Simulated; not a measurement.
# Ga3Ta, a composed functional: a self-consistent calculation at fixed positions

Program: an electronic-structure code (development build), plane waves with its own PAW datasets. The cell is a slab in vacuum. It was generated, and needn't be a real material.

## Input

Lengths are in Å, energies in eV and positions fractional. Keys for the starting density, mixing and convergence are left out.

```yaml
crystal:
  lattice:
    - [3.933136, 0.0, 0.0]
    - [-0.119413, 3.968582, 0.0]
    - [0.0, 0.0, 19.37776585]
  atoms:
    - { symbol: Ga, position: [0.805469, 0.928779, 0.56135294] }
    - { symbol: Ta, position: [0.325567, 0.391683, 0.55699646] }
    - { symbol: Ga, position: [0.881426, 0.421375, 0.44705199] }
    - { symbol: Ga, position: [0.342203, 0.892752, 0.43864706] }
kpoints:
  mp_grid: { grid: [5, 5, 1], shift: [0.0, 0.5, 0.0] }
magnetization:
  spin_polarized: false
scf:
  occupations: { method: fermi_dirac, width: 0.0152 }
  lower_state_search: "off"
hamiltonian:
  pseudopotentials: { kind: paw }
  xc: { exchange: { rpbe: 0.24, slater: 0.76 }, correlation: lyp }
efield:
  axis: 3
  dipole_correction: true
basis:
  ecutwfc: 420
```

## Result

- Free energy: -20767.2318 eV per cell, -5191.8079 eV per atom (its zero depends on the PAW datasets)
- Energy extrapolated to zero smearing: -20767.2302 eV per cell
- Valence electrons: 52
- k-points at the start of the run: 13
- Spin: not polarised

Electrons near each atom are the smooth valence density's integral over a sphere (radii in Å: Ga 1.40, Ta 1.40). The spheres may overlap, only waves up to 11 Å⁻¹ are summed, and the values aren't ionic charges.

| Atom | Electrons |
|---|---|
| Ga 1 | 12.09 |
| Ta 2 | 10.94 |
| Ga 3 | 11.91 |
| Ga 4 | 11.86 |

Long-wave Fourier components of the smooth valence density, as its integral over the cell times exp(-iG·r), in electrons:

| h k l | d, Å | Re | Im |
|---|---|---|---|
| 0 0 1 | 19.378 | -47.9 | 0.27 |
| 0 0 2 | 9.689 | 36.7 | -0.23 |
| 0 0 3 | 6.459 | -21.2 | -0.23 |
| 0 0 4 | 4.844 | 4.73 | 1.00 |
| 0 1 0 | 3.969 | 1.78 | 0.73 |
| 1 0 0 | 3.931 | 1.63 | 0.61 |
| 0 1 1 | 3.888 | -0.45 | 0.67 |
| 0 1 -1 | 3.888 | -2.39 | -1.75 |
| 0 0 5 | 3.876 | 9.78 | -1.85 |
| 1 0 1 | 3.853 | -3.66 | -0.98 |
| 1 0 -1 | 3.853 | 0.43 | -0.30 |
| 0 1 2 | 3.672 | -1.23 | -2.29 |
| 0 1 -2 | 3.672 | 2.11 | 2.35 |
| 1 0 2 | 3.643 | 5.21 | 1.37 |

This state isn't known to be the ground state.
